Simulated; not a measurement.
# Al2ZnSe4, r2SCAN: a self-consistent calculation at fixed positions

Program: an electronic-structure code (development build), plane waves with its own PAW datasets. The cell is a known structure type with other elements put in, at an estimated volume. It was generated, and needn't be a real material.

## Input

Lengths are in Å, energies in eV and positions fractional. Keys for the starting density, mixing and convergence are left out.

```yaml
crystal:
  lattice:
    - [0.0, 5.618826, 0.0]
    - [5.618826, 0.0, 0.0]
    - [2.809413, 2.809413, -5.252292]
  atoms:
    - { symbol: Al, position: [0.5, 0.5, 0.0] }
    - { symbol: Zn, position: [0.0, 0.0, 0.0] }
    - { symbol: Al, position: [0.75, 0.25, 0.5] }
    - { symbol: Se, position: [0.397, 0.417, 0.726] }
    - { symbol: Se, position: [0.583, 0.123, 0.274] }
    - { symbol: Se, position: [0.877, 0.857, 0.726] }
    - { symbol: Se, position: [0.143, 0.603, 0.274] }
kpoints:
  mp_grid: { grid: [4, 4, 4], shift: [0.0, 0.0, 0.0] }
magnetization:
  spin_polarized: false
scf:
  occupations: { method: fermi_dirac }
  lower_state_search: "off"
hamiltonian:
  pseudopotentials: { kind: paw }
  xc: r2scan
basis:
  ecutwfc: 500
```

## Result

- Free energy: -26325.6078 eV per cell, -3760.8011 eV per atom (its zero depends on the PAW datasets)
- Energy extrapolated to zero smearing: -26325.6078 eV per cell
- Valence electrons: 82
- k-points at the start of the run: 14
- Spin: not polarised

Electrons near each atom are the smooth valence density's integral over a sphere (radii in Å: Al 1.40, Zn 1.40, Se 1.40). The spheres may overlap, only waves up to 11 Å⁻¹ are summed, and the values aren't ionic charges.

| Atom | Electrons |
|---|---|
| Al 1 | 2.47 |
| Zn 2 | 11.08 |
| Al 3 | 2.25 |
| Se 4 | 15.23 |
| Se 5 | 15.23 |
| Se 6 | 15.23 |
| Se 7 | 15.23 |

Long-wave Fourier components of the smooth valence density, as its integral over the cell times exp(-iG·r), in electrons:

| h k l | d, Å | Re | Im |
|---|---|---|---|
| 0 0 1 | 5.252 | 2.02 | 0.00 |
| 0 1 0 | 4.955 | 4.21 | 1.11 |
| 0 1 1 | 4.955 | 4.21 | -1.11 |
| 1 0 0 | 4.955 | 4.21 | -1.11 |
| 1 0 1 | 4.955 | 4.21 | 1.11 |
| 1 1 1 | 3.973 | 10.0 | 0.00 |
| 1 -1 0 | 3.973 | 10.0 | 0.00 |
| 1 1 0 | 3.169 | 9.69 | 43.9 |
| 1 1 2 | 3.169 | 9.69 | -43.9 |
| 1 -1 1 | 3.169 | 9.69 | 43.9 |
| 1 -1 -1 | 3.169 | 9.69 | -43.9 |
| 0 1 2 | 2.972 | 12.6 | -1.73 |
| 0 1 -1 | 2.972 | 12.6 | 1.73 |
| 1 0 2 | 2.972 | 12.6 | 1.73 |

This state isn't known to be the ground state.
